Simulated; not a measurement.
# Cu5Cl10Ca10O10, r2SCAN: a self-consistent calculation at fixed positions

Program: an electronic-structure code (development build), plane waves with its own PAW datasets. The cell is a slab in vacuum. It was generated, and needn't be a real material.

## Input

Lengths are in Å, energies in eV and positions fractional. Keys for the starting density, mixing and convergence are left out.

```yaml
crystal:
  lattice:
    - [8.010696, 0.0, 0.0]
    - [1.898467, -5.108911, 0.0]
    - [0.0, 0.0, 29.24317769]
  atoms:
    - { symbol: Cu, position: [0.976405, 0.873272, 0.33512435] }
    - { symbol: Cu, position: [0.012643, 0.382055, 0.43047191] }
    - { symbol: Cu, position: [0.97445, 0.857156, 0.51250122] }
    - { symbol: Cu, position: [0.978373, 0.400247, 0.61884392] }
    - { symbol: Cu, position: [0.967242, 0.893754, 0.70428015] }
    - { symbol: Cl, position: [0.356786, 0.666135, 0.33705908] }
    - { symbol: Cl, position: [0.344226, 0.175453, 0.42805309] }
    - { symbol: Cl, position: [0.334107, 0.654373, 0.52205607] }
    - { symbol: Cl, position: [0.376078, 0.222888, 0.61672257] }
    - { symbol: Cl, position: [0.358704, 0.669447, 0.70933391] }
    - { symbol: Cl, position: [0.660534, 0.051687, 0.33433961] }
    - { symbol: Cl, position: [0.647132, 0.577034, 0.42949497] }
    - { symbol: Cl, position: [0.640173, 8.0e-06, 0.52027047] }
    - { symbol: Cl, position: [0.636041, 0.555683, 0.618627] }
    - { symbol: Cl, position: [0.642725, 0.000601, 0.7086688] }
    - { symbol: Ca, position: [0.755271, 0.512409, 0.33856636] }
    - { symbol: Ca, position: [0.804735, 0.990456, 0.43744765] }
    - { symbol: Ca, position: [0.783014, 0.448097, 0.52355936] }
    - { symbol: Ca, position: [0.780071, 0.999772, 0.61431492] }
    - { symbol: Ca, position: [0.76732, 0.478429, 0.70115395] }
    - { symbol: Ca, position: [0.227255, 0.28197, 0.34286887] }
    - { symbol: Ca, position: [0.205052, 0.764795, 0.42353446] }
    - { symbol: Ca, position: [0.214825, 0.274732, 0.52186388] }
    - { symbol: Ca, position: [0.219617, 0.735324, 0.60813429] }
    - { symbol: Ca, position: [0.181788, 0.280233, 0.70579381] }
    - { symbol: O, position: [0.016473, 0.080854, 0.29280419] }
    - { symbol: O, position: [0.988076, 0.660714, 0.39056579] }
    - { symbol: O, position: [0.971422, 0.168493, 0.46864427] }
    - { symbol: O, position: [0.981714, 0.608999, 0.56150444] }
    - { symbol: O, position: [0.988611, 0.148394, 0.66639649] }
    - { symbol: O, position: [0.001665, 0.643741, 0.29066609] }
    - { symbol: O, position: [0.98866, 0.130041, 0.38061218] }
    - { symbol: O, position: [0.994093, 0.652708, 0.4722083] }
    - { symbol: O, position: [0.993301, 0.106395, 0.57083519] }
    - { symbol: O, position: [0.979031, 0.644791, 0.66570027] }
kpoints:
  mp_grid: { grid: [3, 4, 1], shift: [0.0, 0.5, 0.0] }
magnetization:
  spin_polarized: false
scf:
  occupations: { method: fermi_dirac, width: 0.0196 }
  lower_state_search: "off"
hamiltonian:
  pseudopotentials: { kind: paw }
  xc: r2scan
efield:
  axis: 3
  dipole_correction: true
  amplitude: 0.233
basis:
  ecutwfc: 500
```

## Result

- Free energy: -67935.1140 eV per cell, -1941.0033 eV per atom (its zero depends on the PAW datasets)
- Energy extrapolated to zero smearing: -67935.1051 eV per cell
- Valence electrons: 325
- k-points at the start of the run: 6
- Spin: not polarised

Electrons near each atom are the smooth valence density's integral over a sphere (radii in Å: Cu 1.40, Cl 1.28, Ca 1.40, O 0.95). The spheres may overlap, only waves up to 11 Å⁻¹ are summed, and the values aren't ionic charges.

| Atom | Electrons |
|---|---|
| Cu 1 | 19.80 |
| Cu 2 | 19.86 |
| Cu 3 | 19.94 |
| Cu 4 | 19.12 |
| Cu 5 | 19.44 |
| Cl 6 | 6.29 |
| Cl 7 | 6.33 |
| Cl 8 | 6.33 |
| Cl 9 | 6.29 |
| Cl 10 | 6.23 |
| Cl 11 | 6.31 |
| Cl 12 | 6.30 |
| Cl 13 | 6.32 |
| Cl 14 | 6.33 |
| Cl 15 | 6.29 |
| Ca 16 | 8.33 |
| Ca 17 | 8.82 |
| Ca 18 | 8.51 |
| Ca 19 | 8.45 |
| Ca 20 | 8.55 |
| Ca 21 | 8.38 |
| Ca 22 | 8.56 |
| Ca 23 | 8.43 |
| Ca 24 | 8.40 |
| Ca 25 | 8.47 |
| O 26 | 5.46 |
| O 27 | 5.76 |
| O 28 | 5.83 |
| O 29 | 5.70 |
| O 30 | 5.77 |
| O 31 | 5.50 |
| O 32 | 5.67 |
| O 33 | 5.98 |
| O 34 | 5.66 |
| O 35 | 5.81 |

Long-wave Fourier components of the smooth valence density, as its integral over the cell times exp(-iG·r), in electrons:

| h k l | d, Å | Re | Im |
|---|---|---|---|
| 0 0 1 | 29.243 | -222 | 17.7 |
| 0 0 2 | 14.622 | 26.3 | -2.27 |
| 0 0 3 | 9.748 | 69.4 | -23.6 |
| 1 0 0 | 7.509 | 128 | 14.5 |
| 0 0 4 | 7.311 | -23.9 | 18.6 |
| 1 0 1 | 7.273 | -94.4 | -9.23 |
| 1 0 -1 | 7.273 | -81.7 | -8.48 |
| 1 0 2 | 6.680 | 19.0 | 1.10 |
| 1 0 -2 | 6.680 | 5.85 | -4.53 |
| 1 0 3 | 5.949 | 22.9 | -2.31 |
| 1 0 -3 | 5.949 | 26.5 | 13.0 |
| 0 0 5 | 5.849 | -41.5 | 8.16 |
| 1 0 4 | 5.238 | -7.89 | 12.9 |
| 1 0 -4 | 5.238 | -4.13 | -10.1 |

This state isn't known to be the ground state.
